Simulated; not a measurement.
# Te2Ga4I4, r2SCAN: a self-consistent calculation at fixed positions

Program: an electronic-structure code (development build), plane waves with its own PAW datasets. The cell is a known structure type with other elements put in, at an estimated volume. It was generated, and needn't be a real material.

## Input

Lengths are in Å, energies in eV and positions fractional. Keys for the starting density, mixing and convergence are left out.

```yaml
crystal:
  lattice:
    - [0.0, 7.889967, 0.0]
    - [7.889967, 0.0, 0.0]
    - [3.944983, 3.944983, -5.824297]
  atoms:
    - { symbol: Te, position: [0.021, 0.021, 0.958] }
    - { symbol: Te, position: [0.771, 0.271, 0.458] }
    - { symbol: Ga, position: [0.61, 0.41, 0.18] }
    - { symbol: Ga, position: [0.16, 0.46, 0.68] }
    - { symbol: Ga, position: [0.21, 0.41, 0.18] }
    - { symbol: Ga, position: [0.16, 0.86, 0.68] }
    - { symbol: I, position: [0.95, 0.67, 0.66] }
    - { symbol: I, position: [0.42, 0.64, 0.16] }
    - { symbol: I, position: [0.39, 0.67, 0.66] }
    - { symbol: I, position: [0.42, 0.2, 0.16] }
kpoints:
  mp_grid: { grid: [3, 3, 3], shift: [0.0, 0.0, 0.0] }
magnetization:
  spin_polarized: false
scf:
  occupations: { method: gaussian, width: 0.2835 }
  lower_state_search: "off"
hamiltonian:
  pseudopotentials: { kind: paw }
  xc: r2scan
basis:
  ecutwfc: 500
```

## Result

- Free energy: -59255.8872 eV per cell, -5925.5887 eV per atom (its zero depends on the PAW datasets)
- Energy extrapolated to zero smearing: -59255.6763 eV per cell
- Valence electrons: 152
- k-points at the start of the run: 6
- Spin: not polarised

Electrons near each atom are the smooth valence density's integral over a sphere (radii in Å: Te 1.40, Ga 1.40, I 1.40). The spheres may overlap, only waves up to 11 Å⁻¹ are summed, and the values aren't ionic charges.

| Atom | Electrons |
|---|---|
| Te 1 | 13.97 |
| Te 2 | 13.97 |
| Ga 3 | 12.30 |
| Ga 4 | 12.30 |
| Ga 5 | 12.30 |
| Ga 6 | 12.30 |
| I 7 | 15.33 |
| I 8 | 15.33 |
| I 9 | 15.33 |
| I 10 | 15.33 |

Long-wave Fourier components of the smooth valence density, as its integral over the cell times exp(-iG·r), in electrons:

| h k l | d, Å | Re | Im |
|---|---|---|---|
| 0 1 0 | 6.532 | -30.8 | 1.03 |
| 1 0 0 | 6.532 | -1.03 | -30.8 |
| 0 1 1 | 6.532 | -30.8 | -1.03 |
| 1 0 1 | 6.532 | -1.03 | 30.8 |
| 1 1 2 | 4.029 | 32.9 | -13.3 |
| 1 1 0 | 4.029 | 32.9 | 13.3 |
| 1 -1 1 | 4.029 | 32.9 | -13.3 |
| 1 -1 -1 | 4.029 | 32.9 | 13.3 |
| 0 2 1 | 3.945 | 28.6 | 0.00 |
| 2 0 1 | 3.945 | 28.6 | 0.00 |
| 0 1 -1 | 3.484 | 44.5 | -18.8 |
| 1 0 -1 | 3.484 | -18.8 | -44.5 |
| 0 1 2 | 3.484 | 44.5 | 18.8 |
| 1 0 2 | 3.484 | -18.8 | 44.5 |

This state isn't known to be the ground state.
